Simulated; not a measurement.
# AgBAs, r2SCAN: a self-consistent calculation at fixed positions

Program: an electronic-structure code (development build), plane waves with its own PAW datasets. The cell is a known structure type with other elements put in, then strained and with its atoms displaced. It was generated, and needn't be a real material.

## Input

Lengths are in Å, energies in eV and positions fractional. Keys for the starting density, mixing and convergence are left out.

```yaml
crystal:
  lattice:
    - [0.014242, 3.027425, 3.007226]
    - [3.037904, 0.00841, 3.013058]
    - [3.018808, 3.014161, 0.027507]
  atoms:
    - { symbol: Ag, position: [0.257759, 0.254527, 0.247085] }
    - { symbol: B, position: [0.976984, 0.005526, 0.035667] }
    - { symbol: As, position: [0.493071, 0.51027, 0.500432] }
kpoints:
  mp_grid: { grid: [5, 5, 5], shift: [0.0, 0.5, 0.5] }
magnetization:
  spin_polarized: false
scf:
  occupations: { method: cold, width: 0.1577 }
  lower_state_search: "off"
hamiltonian:
  pseudopotentials: { kind: paw }
  xc: r2scan
basis:
  ecutwfc: 500
```

## Result

- Free energy: -12621.1442 eV per cell, -4207.0481 eV per atom (its zero depends on the PAW datasets)
- Energy extrapolated to zero smearing: -12621.1411 eV per cell
- Valence electrons: 37
- k-points at the start of the run: 63
- Spin: not polarised

Electrons near each atom are the smooth valence density's integral over a sphere (radii in Å: Ag 1.40, B 1.15, As 1.40). The spheres may overlap, only waves up to 11 Å⁻¹ are summed, and the values aren't ionic charges.

| Atom | Electrons |
|---|---|
| Ag 1 | 18.23 |
| B 2 | 2.11 |
| As 3 | 13.92 |

Long-wave Fourier components of the smooth valence density, as its integral over the cell times exp(-iG·r), in electrons:

| h k l | d, Å | Re | Im |
|---|---|---|---|
| 1 1 1 | 3.497 | -8.59 | 13.9 |
| 0 1 0 | 3.483 | -9.76 | -13.2 |
| 1 0 0 | 3.474 | -10.1 | -14.1 |
| 0 0 1 | 3.454 | -9.13 | -14.1 |
| 0 1 1 | 3.021 | -1.46 | -0.86 |
| 1 0 1 | 3.017 | -1.39 | 0.70 |
| 1 1 0 | 2.996 | -1.35 | 0.89 |
| 1 2 1 | 2.139 | 17.1 | -1.53 |
| 1 -1 0 | 2.136 | 17.1 | 0.71 |
| 2 1 1 | 2.134 | 17.1 | -0.81 |
| 1 1 2 | 2.133 | 17.1 | -0.72 |
| 0 1 -1 | 2.118 | 17.0 | -0.80 |
| 1 0 -1 | 2.116 | 16.9 | -0.10 |
| 1 2 2 | 1.826 | -6.74 | -6.69 |

This state isn't known to be the ground state.
